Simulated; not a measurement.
# Te2Ni2Lu7, a composed functional: a self-consistent calculation at fixed positions

Program: an electronic-structure code (development build), plane waves with its own PAW datasets. The cell matches entry 4344165 of the Crystallography Open Database, at 1.017 times its volume per atom.

## Input

Lengths are in Å, energies in eV and positions fractional. Keys for the starting density, mixing and convergence are left out.

```yaml
crystal:
  lattice:
    - [-1.919276, 7.585788, 4.714845]
    - [3.838552, 0.0, 0.0]
    - [1.919276, 7.585788, -4.714845]
  atoms:
    - { symbol: Te, position: [0.3389, 0.3389, 0.6611] }
    - { symbol: Ni, position: [0.3048, 0.0684, 0.168] }
    - { symbol: Ni, position: [0.832, 0.0684, 0.6952] }
    - { symbol: Te, position: [0.7335, 0.2335, 0.2665] }
    - { symbol: Lu, position: [0.0855, 0.7312, 0.6231] }
    - { symbol: Lu, position: [0.3769, 0.7312, 0.9145] }
    - { symbol: Lu, position: [0.0, 0.0, 0.0] }
    - { symbol: Lu, position: [0.716, 0.5823, 0.5514] }
    - { symbol: Lu, position: [0.4486, 0.5823, 0.284] }
    - { symbol: Lu, position: [0.6907, 0.376, 0.9387] }
    - { symbol: Lu, position: [0.0613, 0.376, 0.3093] }
kpoints:
  mp_grid: { grid: [3, 5, 3], shift: [0.0, 0.0, 0.0] }
magnetization:
  spin_polarized: false
scf:
  occupations: { method: fermi_dirac }
  lower_state_search: "off"
hamiltonian:
  pseudopotentials: { kind: paw }
  xc: { exchange: pbe, correlation: pbe }
basis:
  ecutwfc: 420
```

## Result

- Free energy: -128773.5204 eV per cell, -11706.6837 eV per atom (its zero depends on the PAW datasets)
- Energy extrapolated to zero smearing: -128773.3757 eV per cell
- Valence electrons: 243
- k-points at the start of the run: 16
- Spin: not polarised

Electrons near each atom are the smooth valence density's integral over a sphere (radii in Å: Te 1.40, Ni 1.38, Lu 1.40). The spheres may overlap, only waves up to 11 Å⁻¹ are summed, and the values aren't ionic charges.

| Atom | Electrons |
|---|---|
| Te 1 | 14.30 |
| Ni 2 | 17.61 |
| Ni 3 | 17.61 |
| Te 4 | 14.29 |
| Lu 5 | 22.82 |
| Lu 6 | 22.82 |
| Lu 7 | 22.76 |
| Lu 8 | 22.88 |
| Lu 9 | 22.88 |
| Lu 10 | 22.88 |
| Lu 11 | 22.88 |

Long-wave Fourier components of the smooth valence density, as its integral over the cell times exp(-iG·r), in electrons:

| h k l | d, Å | Re | Im |
|---|---|---|---|
| 0 0 1 | 8.009 | 6.22 | -1.02 |
| 1 0 0 | 8.009 | 6.22 | 1.02 |
| 1 0 1 | 7.586 | -30.7 | 0.00 |
| 1 0 -1 | 4.715 | 5.27 | -19.5 |
| 1 0 2 | 4.457 | 2.58 | 0.91 |
| 2 0 1 | 4.457 | 2.58 | -0.91 |
| 0 0 2 | 4.004 | -9.00 | -9.81 |
| 2 0 0 | 4.004 | -9.00 | 9.81 |
| 2 0 2 | 3.793 | -3.22 | 0.00 |
| 0 1 1 | 3.721 | 8.70 | 0.00 |
| 1 -1 0 | 3.721 | 8.70 | 0.00 |
| 0 1 0 | 3.555 | -22.8 | -2.56 |
| 1 -1 -1 | 3.555 | -22.8 | -2.56 |
| 1 1 1 | 3.219 | 10.1 | -0.59 |

This state isn't known to be the ground state.
